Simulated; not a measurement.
# OsC6H9N3, r2SCAN: a self-consistent calculation at fixed positions

Program: an electronic-structure code (development build), plane waves with its own PAW datasets. The system is an isolated atom, molecule or cluster in a periodic box.

## Input

Lengths are in Å, energies in eV and positions fractional. Keys for the starting density, mixing and convergence are left out.

```yaml
crystal:
  lattice:
    - [17.184811, 0.0, 0.0]
    - [0.0, 17.184811, 0.0]
    - [0.0, 0.0, 17.184811]
  atoms:
    - { symbol: Os, position: [0.5, 0.5, 0.5], spin: 2 }
    - { symbol: C, position: [0.631391373, 0.5, 0.5] }
    - { symbol: H, position: [0.652322649, 0.5, 0.559874923] }
    - { symbol: H, position: [0.652322649, 0.448146796, 0.470062539] }
    - { symbol: H, position: [0.652322649, 0.551853204, 0.470062539] }
    - { symbol: C, position: [0.5, 0.631391373, 0.5] }
    - { symbol: H, position: [0.5, 0.652322649, 0.559874923] }
    - { symbol: H, position: [0.551853204, 0.652322649, 0.470062539] }
    - { symbol: H, position: [0.448146796, 0.652322649, 0.470062539] }
    - { symbol: C, position: [0.368608627, 0.5, 0.5] }
    - { symbol: H, position: [0.347677351, 0.5, 0.559874923] }
    - { symbol: H, position: [0.347677351, 0.551853204, 0.470062539] }
    - { symbol: H, position: [0.347677351, 0.448146796, 0.470062539] }
    - { symbol: C, position: [0.5, 0.375283538, 0.5] }
    - { symbol: "N", position: [0.5, 0.307782067, 0.5] }
    - { symbol: C, position: [0.5, 0.5, 0.624716462] }
    - { symbol: "N", position: [0.5, 0.5, 0.692217933] }
    - { symbol: C, position: [0.5, 0.5, 0.375283538] }
    - { symbol: "N", position: [0.5, 0.5, 0.307782067] }
kpoints:
  mp_grid: { grid: [1, 1, 1], shift: [0.0, 0.0, 0.0] }
magnetization:
  spin_polarized: true
scf:
  occupations: { method: gaussian, width: 0.1469 }
hamiltonian:
  pseudopotentials: { kind: paw }
  xc: r2scan
basis:
  ecutwfc: 500
```

## Result

- Free energy: -14197.0800 eV per cell, -747.2147 eV per atom (its zero depends on the PAW datasets)
- Energy extrapolated to zero smearing: -14197.0800 eV per cell
- Valence electrons: 64
- k-points at the start of the run: 1
- Spin: collinear
- Total spin moment of the cell: about 2.0 μB

Electrons near each atom are the smooth valence density's integral over a sphere (radii in Å: Os 1.40, C 1.06, H 0.66, N 1.02). The spheres may overlap, only waves up to 11 Å⁻¹ are summed, and the values aren't ionic charges. The spin moments are the program's own, from other spheres that don't overlap.

| Atom | Electrons | Spin moment, μB |
|---|---|---|
| Os 1 | 14.60 | 1.75 |
| C 2 | 4.30 | -0.10 |
| H 3 | 0.86 | 0.01 |
| H 4 | 0.86 | 0.01 |
| H 5 | 0.86 | 0.01 |
| C 6 | 4.38 | -0.01 |
| H 7 | 0.87 | 0.01 |
| H 8 | 0.87 | 0.01 |
| H 9 | 0.87 | 0.01 |
| C 10 | 4.30 | -0.10 |
| H 11 | 0.86 | 0.01 |
| H 12 | 0.86 | 0.01 |
| H 13 | 0.86 | 0.01 |
| C 14 | 4.65 | -0.02 |
| N 15 | 5.21 | 0.08 |
| C 16 | 4.64 | -0.02 |
| N 17 | 5.21 | 0.07 |
| C 18 | 4.64 | -0.03 |
| N 19 | 5.21 | 0.07 |

Long-wave Fourier components of the smooth valence density, as its integral over the cell times exp(-iG·r), in electrons:

| h k l | d, Å | Re | Im |
|---|---|---|---|
| 0 0 1 | 17.185 | -53.6 | -0.01 |
| 0 1 0 | 17.185 | -55.7 | -2.28 |
| 1 0 0 | 17.185 | -58.0 | 0.00 |
| 0 1 1 | 12.152 | 45.7 | 2.30 |
| 0 1 -1 | 12.152 | 45.7 | 2.34 |
| 1 0 1 | 12.152 | 48.0 | -0.01 |
| 1 0 -1 | 12.152 | 48.0 | 0.01 |
| 1 1 0 | 12.152 | 50.0 | 2.32 |
| 1 -1 0 | 12.152 | 50.0 | -2.32 |
| 1 1 1 | 9.922 | -40.3 | -2.33 |
| 1 1 -1 | 9.922 | -40.3 | -2.38 |
| 1 -1 1 | 9.922 | -40.3 | 2.38 |
| 1 -1 -1 | 9.922 | -40.3 | 2.33 |
| 0 0 2 | 8.592 | 34.1 | 0.12 |

This state isn't known to be the ground state.
